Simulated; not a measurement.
# Ga2Co2, PBE: a self-consistent calculation at fixed positions

Program: an electronic-structure code (development build), plane waves with its own PAW datasets. The cell is a known structure type with other elements put in, then strained and with its atoms displaced. It was generated, and needn't be a real material.

## Input

Lengths are in Å, energies in eV and positions fractional. Keys for the starting density, mixing and convergence are left out.

```yaml
crystal:
  lattice:
    - [0.038645, 2.908831, 2.82795]
    - [2.920001, -0.004228, 2.870823]
    - [2.951922, 2.983626, -0.036149]
  atoms:
    - { symbol: Ga, position: [0.234419, 0.204331, 0.241755] }
    - { symbol: Ga, position: [0.751751, 0.722764, 0.762297] }
    - { symbol: Co, position: [0.502065, 0.466301, 0.537176] }
    - { symbol: Co, position: [0.98444, 0.008852, 0.984948] }
kpoints:
  mp_grid: { grid: [5, 5, 5], shift: [0.0, 0.5, 0.5] }
magnetization:
  spin_polarized: false
scf:
  occupations: { method: fermi_dirac }
  lower_state_search: "off"
hamiltonian:
  pseudopotentials: { kind: paw }
  xc: pbe
basis:
  ecutwfc: 420
```

## Result

- Free energy: -17819.1405 eV per cell, -4454.7851 eV per atom (its zero depends on the PAW datasets)
- Energy extrapolated to zero smearing: -17819.0955 eV per cell
- Valence electrons: 60
- k-points at the start of the run: 63
- Spin: not polarised

Electrons near each atom are the smooth valence density's integral over a sphere (radii in Å: Ga 1.40, Co 1.39). The spheres may overlap, only waves up to 11 Å⁻¹ are summed, and the values aren't ionic charges.

| Atom | Electrons |
|---|---|
| Ga 1 | 12.45 |
| Ga 2 | 12.43 |
| Co 3 | 16.90 |
| Co 4 | 16.92 |

Long-wave Fourier components of the smooth valence density, as its integral over the cell times exp(-iG·r), in electrons:

| h k l | d, Å | Re | Im |
|---|---|---|---|
| 0 0 1 | 3.415 | 1.56 | 4.40 |
| 0 1 0 | 3.366 | 1.37 | -3.33 |
| 1 1 1 | 3.359 | -3.39 | 1.43 |
| 1 0 0 | 3.301 | 0.98 | 1.52 |
| 1 0 1 | 2.947 | 6.60 | -1.22 |
| 0 1 1 | 2.916 | 7.57 | -3.64 |
| 1 1 0 | 2.867 | 7.48 | -1.81 |
| 1 1 2 | 2.098 | 32.8 | 3.04 |
| 0 1 -1 | 2.083 | 32.6 | 6.20 |
| 1 -1 0 | 2.048 | 33.0 | -3.28 |
| 1 2 1 | 2.047 | 31.4 | 8.94 |
| 1 0 -1 | 2.041 | 33.2 | 2.95 |
| 2 1 1 | 2.027 | 32.0 | 5.84 |
| 1 0 2 | 1.796 | -1.69 | 6.42 |

This state isn't known to be the ground state.
